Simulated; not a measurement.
# Zn2Fe4O8, PBE +U: a self-consistent calculation at fixed positions

Program: an electronic-structure code (development build), plane waves with its own PAW datasets. The cell is strained, with displaced atoms. It was generated, and needn't be a real material.

## Input

Lengths are in Å, energies in eV and positions fractional. Keys for the starting density, mixing and convergence are left out.

```yaml
crystal:
  lattice:
    - [0.005891, 4.197745, 4.217531]
    - [4.192837, 0.017044, 4.206379]
    - [4.205201, 4.198957, 0.00468]
  atoms:
    - { symbol: Zn, position: [0.983684, 0.013645, 0.006267] }
    - { symbol: Zn, position: [0.273461, 0.295681, 0.247153] }
    - { symbol: Fe, position: [0.617331, 0.641843, 0.607783] }
    - { symbol: Fe, position: [0.135654, 0.583699, 0.651241] }
    - { symbol: Fe, position: [0.635943, 0.617576, 0.125038] }
    - { symbol: Fe, position: [0.663714, 0.077889, 0.618794] }
    - { symbol: O, position: [0.371792, 0.391847, 0.380191] }
    - { symbol: O, position: [0.407805, 0.88092, 0.86249] }
    - { symbol: O, position: [0.376129, 0.409295, 0.849765] }
    - { symbol: O, position: [0.867326, 0.392941, 0.862185] }
    - { symbol: O, position: [0.887606, 0.352999, 0.372024] }
    - { symbol: O, position: [0.873694, 0.886884, 0.81166] }
    - { symbol: O, position: [0.431234, 0.86367, 0.341264] }
    - { symbol: O, position: [0.839424, 0.901246, 0.36653] }
kpoints:
  mp_grid: { grid: [4, 4, 4], shift: [0.0, 0.0, 0.5] }
magnetization:
  spin_polarized: true
scf:
  occupations: { method: fermi_dirac, width: 0.0558 }
hamiltonian:
  pseudopotentials: { kind: paw }
  xc: pbe
  hubbard:
    projectors: all-electron-ortho-atomic
    sites: [{ species: Fe, l: d, u_eff: 6.05 }]
basis:
  ecutwfc: 420
```

## Result

- Free energy: -29084.6595 eV per cell, -2077.4757 eV per atom (its zero depends on the PAW datasets)
- Energy extrapolated to zero smearing: -29084.6595 eV per cell
- Valence electrons: 136
- k-points at the start of the run: 32
- Spin: collinear
- Total spin moment of the cell: about 0.0 μB

Electrons near each atom are the smooth valence density's integral over a sphere (radii in Å: Zn 1.40, Fe 1.40, O 0.95). The spheres may overlap, only waves up to 11 Å⁻¹ are summed, and the values aren't ionic charges. The spin moments are the program's own, from other spheres that don't overlap.

| Atom | Electrons | Spin moment, μB |
|---|---|---|
| Zn 1 | 12.21 | 0.01 |
| Zn 2 | 12.82 | -0.02 |
| Fe 3 | 15.72 | 3.85 |
| Fe 4 | 15.87 | -3.78 |
| Fe 5 | 15.63 | -3.89 |
| Fe 6 | 16.64 | 3.57 |
| O 7 | 5.92 | -0.12 |
| O 8 | 5.75 | 0.11 |
| O 9 | 5.75 | -0.02 |
| O 10 | 5.79 | -0.13 |
| O 11 | 5.69 | 0.05 |
| O 12 | 5.85 | -0.01 |
| O 13 | 5.72 | -0.04 |
| O 14 | 5.85 | 0.17 |

Long-wave Fourier components of the smooth valence density, as the integral over the cell of the density times exp(-iG·r), in electrons:

| h k l | d, Å | Re | Im |
|---|---|---|---|
| 1 1 1 | 4.859 | -5.93 | -12.2 |
| 0 0 1 | 4.851 | -10.5 | 9.95 |
| 1 0 0 | 4.849 | -11.0 | 14.7 |
| 0 1 0 | 4.832 | -11.2 | 9.86 |
| 1 1 0 | 4.210 | -4.41 | 4.18 |
| 0 1 1 | 4.196 | -4.90 | 0.56 |
| 1 0 1 | 4.190 | 2.59 | 1.61 |
| 2 1 1 | 2.975 | 15.2 | -6.96 |
| 1 0 -1 | 2.974 | 15.4 | -6.62 |
| 1 1 2 | 2.971 | 17.1 | -7.72 |
| 1 2 1 | 2.970 | 14.9 | -7.63 |
| 0 1 -1 | 2.964 | 15.4 | -2.25 |
| 1 -1 0 | 2.958 | 18.5 | 18.8 |
| 2 1 0 | 2.539 | 26.8 | 23.5 |

This state isn't known to be the ground state.
